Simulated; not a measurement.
# Si6Gd10, PBE: a self-consistent calculation at fixed positions

Program: an electronic-structure code (development build), plane waves with its own PAW datasets. The cell is strained, with displaced atoms. It was generated, and needn't be a real material.

## Input

Lengths are in Å, energies in eV and positions fractional. Keys for the starting density, mixing and convergence are left out.

```yaml
crystal:
  lattice:
    - [4.259287, 7.40521, 0.03542]
    - [-4.397088, 7.48477, 0.016276]
    - [0.014438, 0.02251, 6.380239]
  atoms:
    - { symbol: Si, position: [0.572962, 0.398757, 0.210028] }
    - { symbol: Si, position: [0.566137, 0.032208, 0.751336] }
    - { symbol: Si, position: [0.973646, 0.606331, 0.29487] }
    - { symbol: Si, position: [0.413537, 0.607227, 0.749883] }
    - { symbol: Si, position: [0.40749, 0.996072, 0.25365] }
    - { symbol: Si, position: [0.993015, 0.372408, 0.736669] }
    - { symbol: Gd, position: [0.366289, 0.306457, 0.99262] }
    - { symbol: Gd, position: [0.658295, 0.658408, 0.532694] }
    - { symbol: Gd, position: [0.659035, 0.687257, 0.006373] }
    - { symbol: Gd, position: [0.33055, 0.342096, 0.491247] }
    - { symbol: Gd, position: [0.264021, 0.749026, 0.303388] }
    - { symbol: Gd, position: [0.257619, 0.003064, 0.744408] }
    - { symbol: Gd, position: [0.02319, 0.232967, 0.29144] }
    - { symbol: Gd, position: [0.757506, 0.261505, 0.732772] }
    - { symbol: Gd, position: [0.760513, 0.018039, 0.266601] }
    - { symbol: Gd, position: [0.019828, 0.764305, 0.731396] }
kpoints:
  mp_grid: { grid: [3, 3, 3], shift: [0.0, 0.5, 0.5] }
magnetization:
  spin_polarized: false
scf:
  occupations: { method: fermi_dirac }
  lower_state_search: "off"
hamiltonian:
  pseudopotentials: { kind: paw }
  xc: pbe
basis:
  ecutwfc: 420
```

## Result

- Free energy: -97074.7657 eV per cell, -6067.1729 eV per atom (its zero depends on the PAW datasets)
- Energy extrapolated to zero smearing: -97070.8198 eV per cell
- Valence electrons: 204
- k-points at the start of the run: 14
- Spin: not polarised

Electrons near each atom are the smooth valence density's integral over a sphere (radii in Å: Si 1.40, Gd 1.40). The spheres may overlap, only waves up to 11 Å⁻¹ are summed, and the values aren't ionic charges.

| Atom | Electrons |
|---|---|
| Si 1 | 3.29 |
| Si 2 | 3.32 |
| Si 3 | 3.16 |
| Si 4 | 3.33 |
| Si 5 | 3.26 |
| Si 6 | 3.29 |
| Gd 7 | 16.02 |
| Gd 8 | 15.99 |
| Gd 9 | 15.90 |
| Gd 10 | 15.94 |
| Gd 11 | 15.87 |
| Gd 12 | 15.91 |
| Gd 13 | 15.85 |
| Gd 14 | 15.92 |
| Gd 15 | 15.83 |
| Gd 16 | 15.81 |

Long-wave Fourier components of the smooth valence density, as its integral over the cell times exp(-iG·r), in electrons:

| h k l | d, Å | Re | Im |
|---|---|---|---|
| 0 1 0 | 7.543 | 0.99 | -3.17 |
| 1 1 0 | 7.444 | 1.85 | -4.08 |
| 1 0 0 | 7.423 | -9.71 | -3.42 |
| 0 0 1 | 6.380 | -15.0 | 3.94 |
| 0 1 -1 | 4.872 | 5.29 | 0.32 |
| 0 1 1 | 4.870 | 0.20 | -3.75 |
| 1 1 1 | 4.861 | -3.13 | 3.23 |
| 1 0 1 | 4.856 | -10.6 | 4.48 |
| 1 1 -1 | 4.827 | -12.1 | 2.16 |
| 1 0 -1 | 4.821 | -7.91 | 5.95 |
| 1 2 0 | 4.340 | 22.4 | 3.09 |
| 1 -1 0 | 4.328 | 22.2 | -1.88 |
| 2 1 0 | 4.271 | 22.9 | 1.16 |
| 0 2 0 | 3.772 | -48.1 | -3.44 |

This state isn't known to be the ground state.
